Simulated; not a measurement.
# Ta2S4Sn2, r2SCAN: a self-consistent calculation at fixed positions

Program: an electronic-structure code (development build), plane waves with its own PAW datasets. The cell matches entry 1524322 of the Crystallography Open Database, at 0.973 times its volume per atom.

## Input

Lengths are in Å, energies in eV and positions fractional. Keys for the starting density, mixing and convergence are left out.

```yaml
crystal:
  lattice:
    - [1.634068, 2.830288, 0.0]
    - [-1.634068, 2.830288, 0.0]
    - [0.0, 0.0, 17.242443]
  atoms:
    - { symbol: Ta, position: [0.3333, 0.3334, 0.25] }
    - { symbol: Ta, position: [0.6666, 0.6667, 0.75] }
    - { symbol: S, position: [0.0, 0.0, 0.16] }
    - { symbol: S, position: [0.0, 0.0, 0.66] }
    - { symbol: S, position: [0.0, 0.0, 0.34] }
    - { symbol: S, position: [0.0, 0.0, 0.84] }
    - { symbol: Sn, position: [0.0, 0.0, 0.0] }
    - { symbol: Sn, position: [0.0, 0.0, 0.5] }
kpoints:
  mp_grid: { grid: [6, 6, 1], shift: [0.0, 0.0, 0.5] }
magnetization:
  spin_polarized: false
scf:
  occupations: { method: gaussian, width: 0.0338 }
  lower_state_search: "off"
hamiltonian:
  pseudopotentials: { kind: paw }
  xc: r2scan
basis:
  ecutwfc: 500
```

## Result

- Free energy: -35596.7045 eV per cell, -4449.5881 eV per atom (its zero depends on the PAW datasets)
- Energy extrapolated to zero smearing: -35596.7025 eV per cell
- Valence electrons: 78
- k-points at the start of the run: 13
- Spin: not polarised

Electrons near each atom are the smooth valence density's integral over a sphere (radii in Å: Ta 1.40, S 1.32, Sn 1.40). The spheres may overlap, only waves up to 11 Å⁻¹ are summed, and the values aren't ionic charges.

| Atom | Electrons |
|---|---|
| Ta 1 | 11.48 |
| Ta 2 | 11.48 |
| S 3 | 5.62 |
| S 4 | 5.62 |
| S 5 | 5.62 |
| S 6 | 5.62 |
| Sn 7 | 12.11 |
| Sn 8 | 12.11 |

Long-wave Fourier components of the smooth valence density, as its integral over the cell times exp(-iG·r), in electrons:

| h k l | d, Å | Re | Im |
|---|---|---|---|
| 0 0 2 | 8.621 | -7.17 | 0.00 |
| 0 0 4 | 4.311 | 28.6 | 0.00 |
| 0 0 6 | 2.874 | 12.9 | 0.00 |
| 0 1 0 | 2.830 | 18.7 | 0.00 |
| 1 0 0 | 2.830 | 18.7 | 0.00 |
| 1 1 0 | 2.830 | 18.7 | 0.00 |
| 0 1 1 | 2.793 | -10.4 | 0.00 |
| 0 1 -1 | 2.793 | 10.4 | 0.00 |
| 1 0 1 | 2.793 | -10.4 | 0.00 |
| 1 0 -1 | 2.793 | 10.4 | 0.00 |
| 1 1 1 | 2.793 | 10.4 | 0.00 |
| 1 1 -1 | 2.793 | -10.4 | 0.00 |
| 0 1 2 | 2.689 | 16.7 | 0.00 |
| 0 1 -2 | 2.689 | 16.7 | 0.00 |

This state isn't known to be the ground state.
